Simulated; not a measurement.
# YRbS2, PBE: a self-consistent calculation at fixed positions

Program: an electronic-structure code (development build), plane waves with its own PAW datasets. The cell is a known structure type with other elements put in, at an estimated volume. It was generated, and needn't be a real material.

## Input

Lengths are in Å, energies in eV and positions fractional. Keys for the starting density, mixing and convergence are left out.

```yaml
crystal:
  lattice:
    - [4.315559, 0.0, 0.0]
    - [-2.15778, 3.737387, 0.0]
    - [-2.15778, 1.245796, 7.216205]
  atoms:
    - { symbol: "Y", position: [0.5, 0.5, 0.5] }
    - { symbol: Rb, position: [0.0, 0.0, 0.0] }
    - { symbol: S, position: [0.2426, 0.7574, 0.7278] }
    - { symbol: S, position: [0.7574, 0.2426, 0.2722] }
kpoints:
  mp_grid: { grid: [5, 5, 3], shift: [0.0, 0.0, 0.0] }
magnetization:
  spin_polarized: false
scf:
  occupations: { method: gaussian, width: 0.0182 }
  lower_state_search: "off"
hamiltonian:
  pseudopotentials: { kind: paw }
  xc: pbe
basis:
  ecutwfc: 420
```

## Result

- Free energy: -8926.9288 eV per cell, -2231.7322 eV per atom (its zero depends on the PAW datasets)
- Energy extrapolated to zero smearing: -8926.9288 eV per cell
- Valence electrons: 32
- k-points at the start of the run: 24
- Spin: not polarised

Electrons near each atom are the smooth valence density's integral over a sphere (radii in Å: Y 1.40, Rb 1.40, S 1.32). The spheres may overlap, only waves up to 11 Å⁻¹ are summed, and the values aren't ionic charges.

| Atom | Electrons |
|---|---|
| Y 1 | 8.59 |
| Rb 2 | 7.52 |
| S 3 | 5.29 |
| S 4 | 5.29 |

Long-wave Fourier components of the smooth valence density, as its integral over the cell times exp(-iG·r), in electrons:

| h k l | d, Å | Re | Im |
|---|---|---|---|
| 0 0 1 | 7.216 | -3.09 | 0.00 |
| 1 0 0 | 3.683 | -0.69 | 0.00 |
| 0 1 0 | 3.683 | -0.69 | 0.00 |
| 1 -1 -1 | 3.683 | -0.69 | 0.00 |
| 0 0 2 | 3.608 | 4.60 | 0.00 |
| 1 -1 0 | 3.533 | 4.27 | 0.00 |
| 0 1 1 | 3.533 | 4.27 | 0.00 |
| 1 0 -1 | 3.533 | 4.27 | 0.00 |
| 0 1 -1 | 3.075 | 15.2 | 0.00 |
| 1 0 1 | 3.075 | 15.2 | 0.00 |
| 1 -1 -2 | 3.075 | 15.2 | 0.00 |
| 1 -1 1 | 2.829 | 0.14 | 0.00 |
| 0 1 2 | 2.829 | 0.14 | 0.00 |
| 1 0 -2 | 2.829 | 0.14 | 0.00 |

This state isn't known to be the ground state.
